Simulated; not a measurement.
# Zn2Si2O8Y4, r2SCAN: a self-consistent calculation at fixed positions

Program: an electronic-structure code (development build), plane waves with its own PAW datasets. The cell is a known structure type with other elements put in, then strained and with its atoms displaced. It was generated, and needn't be a real material.

## Input

Lengths are in Å, energies in eV and positions fractional. Keys for the starting density, mixing and convergence are left out.

```yaml
crystal:
  lattice:
    - [7.218171, -0.000798, 0.150077]
    - [-0.000629, 5.813247, -0.01514]
    - [0.159529, -0.014933, 5.757552]
  atoms:
    - { symbol: Zn, position: [0.028201, 0.212231, 0.011533] }
    - { symbol: Zn, position: [0.518865, 0.817685, 0.512398] }
    - { symbol: Si, position: [0.271186, 0.729845, 0.995137] }
    - { symbol: Si, position: [0.775407, 0.31494, 0.52715] }
    - { symbol: O, position: [0.72851, 0.585659, 0.468964] }
    - { symbol: O, position: [0.205465, 0.375921, 0.940406] }
    - { symbol: "Y", position: [0.495719, 0.186315, 0.001765] }
    - { symbol: "Y", position: [0.978369, 0.797545, 0.50424] }
    - { symbol: O, position: [0.314968, 0.715474, 0.325033] }
    - { symbol: O, position: [0.787041, 0.300817, 0.793194] }
    - { symbol: "Y", position: [0.753298, 0.664529, 0.015828] }
    - { symbol: "Y", position: [0.266233, 0.290967, 0.469758] }
    - { symbol: O, position: [0.965888, 0.201954, 0.361916] }
    - { symbol: O, position: [0.443607, 0.816072, 0.84018] }
    - { symbol: O, position: [0.552472, 0.148554, 0.425288] }
    - { symbol: O, position: [0.077823, 0.849013, 0.950767] }
kpoints:
  mp_grid: { grid: [3, 3, 3], shift: [0.5, 0.5, 0.5] }
magnetization:
  spin_polarized: false
scf:
  occupations: { method: methfessel_paxton, width: 0.0744 }
  lower_state_search: "off"
hamiltonian:
  pseudopotentials: { kind: paw }
  xc: r2scan
basis:
  ecutwfc: 500
```

## Result

- Free energy: -27921.9000 eV per cell, -1745.1187 eV per atom (its zero depends on the PAW datasets)
- Energy extrapolated to zero smearing: -27921.9008 eV per cell
- Valence electrons: 124
- k-points at the start of the run: 14
- Spin: not polarised

Electrons near each atom are the smooth valence density's integral over a sphere (radii in Å: Zn 1.40, Si 1.40, O 0.95, Y 1.40). The spheres may overlap, only waves up to 11 Å⁻¹ are summed, and the values aren't ionic charges.

| Atom | Electrons |
|---|---|
| Zn 1 | 12.26 |
| Zn 2 | 11.77 |
| Si 3 | 5.70 |
| Si 4 | 6.16 |
| O 5 | 5.87 |
| O 6 | 5.79 |
| Y 7 | 8.91 |
| Y 8 | 8.91 |
| O 9 | 5.66 |
| O 10 | 5.90 |
| Y 11 | 8.87 |
| Y 12 | 8.93 |
| O 13 | 5.78 |
| O 14 | 5.91 |
| O 15 | 5.71 |
| O 16 | 5.83 |

Long-wave Fourier components of the smooth valence density, as its integral over the cell times exp(-iG·r), in electrons:

| h k l | d, Å | Re | Im |
|---|---|---|---|
| 1 0 0 | 7.211 | -1.16 | -0.68 |
| 0 1 0 | 5.813 | 3.65 | -2.13 |
| 0 0 1 | 5.753 | -1.30 | -0.82 |
| 1 0 1 | 4.607 | 7.39 | -6.91 |
| 1 -1 0 | 4.526 | 0.62 | 6.13 |
| 1 1 0 | 4.526 | -7.69 | -14.9 |
| 1 0 -1 | 4.394 | 15.0 | -3.77 |
| 0 1 -1 | 4.100 | 0.86 | -11.1 |
| 0 1 1 | 4.079 | -3.04 | -11.6 |
| 1 -1 1 | 3.618 | 4.00 | -5.64 |
| 2 0 0 | 3.606 | 12.6 | -0.94 |
| 1 1 1 | 3.603 | 5.22 | -1.83 |
| 1 1 -1 | 3.512 | 0.74 | -1.74 |
| 1 -1 -1 | 3.499 | 1.31 | 3.32 |

This state isn't known to be the ground state.
